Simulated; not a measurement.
# Nb5Sr2O9, PBEsol: a self-consistent calculation at fixed positions

Program: an electronic-structure code (development build), plane waves with its own PAW datasets. The cell is strained, with displaced atoms. It was generated, and needn't be a real material.

## Input

Lengths are in Å, energies in eV and positions fractional. Keys for the starting density, mixing and convergence are left out.

```yaml
crystal:
  lattice:
    - [4.203296, 0.009575, -0.005849]
    - [0.009575, 4.207775, 0.039507]
    - [-0.017013, 0.114907, 12.163409]
  atoms:
    - { symbol: Nb, position: [0.002355, 0.496382, 0.494977] }
    - { symbol: Nb, position: [0.511542, 0.989097, 0.505932] }
    - { symbol: Nb, position: [0.480655, 0.444974, 0.334351] }
    - { symbol: Nb, position: [0.531707, 0.518851, 0.654171] }
    - { symbol: Nb, position: [0.500088, 0.499034, 0.995646] }
    - { symbol: Sr, position: [0.98693, 0.010603, 0.167163] }
    - { symbol: Sr, position: [0.992866, 0.994873, 0.832625] }
    - { symbol: O, position: [0.003082, 0.003918, 0.499783] }
    - { symbol: O, position: [0.010169, 0.50287, 0.324613] }
    - { symbol: O, position: [0.492217, 0.010505, 0.324094] }
    - { symbol: O, position: [0.030054, 0.497702, 0.676888] }
    - { symbol: O, position: [0.49806, 0.005383, 0.687777] }
    - { symbol: O, position: [0.491537, 0.490578, 0.169055] }
    - { symbol: O, position: [0.491439, 0.460227, 0.8458] }
    - { symbol: O, position: [0.98571, 0.50891, 0.998621] }
    - { symbol: O, position: [0.480448, 0.000718, 0.999532] }
kpoints:
  mp_grid: { grid: [4, 4, 2], shift: [0.0, 0.5, 0.5] }
magnetization:
  spin_polarized: false
scf:
  occupations: { method: gaussian, width: 0.0171 }
  lower_state_search: "off"
hamiltonian:
  pseudopotentials: { kind: paw }
  xc: pbesol
basis:
  ecutwfc: 420
```

## Result

- Free energy: -34526.6135 eV per cell, -2157.9133 eV per atom (its zero depends on the PAW datasets)
- Energy extrapolated to zero smearing: -34526.6124 eV per cell
- Valence electrons: 139
- k-points at the start of the run: 16
- Spin: not polarised

Electrons near each atom are the smooth valence density's integral over a sphere (radii in Å: Nb 1.40, Sr 1.40, O 0.95). The spheres may overlap, only waves up to 11 Å⁻¹ are summed, and the values aren't ionic charges.

| Atom | Electrons |
|---|---|
| Nb 1 | 11.78 |
| Nb 2 | 11.74 |
| Nb 3 | 12.06 |
| Nb 4 | 11.62 |
| Nb 5 | 11.89 |
| Sr 6 | 7.96 |
| Sr 7 | 7.97 |
| O 8 | 5.78 |
| O 9 | 5.74 |
| O 10 | 5.77 |
| O 11 | 5.68 |
| O 12 | 5.67 |
| O 13 | 5.68 |
| O 14 | 5.72 |
| O 15 | 5.66 |
| O 16 | 5.65 |

Long-wave Fourier components of the smooth valence density, as its integral over the cell times exp(-iG·r), in electrons:

| h k l | d, Å | Re | Im |
|---|---|---|---|
| 0 0 1 | 12.162 | -14.5 | -0.06 |
| 0 0 2 | 6.081 | 13.2 | 0.95 |
| 0 1 0 | 4.207 | -19.1 | -3.85 |
| 1 0 0 | 4.203 | -19.6 | -0.42 |
| 0 0 3 | 4.054 | 10.7 | 3.08 |
| 0 1 1 | 3.999 | -6.40 | 0.96 |
| 1 0 -1 | 3.976 | -2.06 | 0.08 |
| 1 0 1 | 3.969 | -5.59 | -0.56 |
| 0 1 -1 | 3.953 | -0.09 | -0.79 |
| 0 1 2 | 3.491 | 5.08 | 1.85 |
| 1 0 -2 | 3.462 | 0.53 | 0.59 |
| 1 0 2 | 3.453 | 4.93 | 1.35 |
| 0 1 -2 | 3.430 | -2.26 | 2.91 |
| 0 0 4 | 3.040 | 11.7 | 0.86 |

This state isn't known to be the ground state.
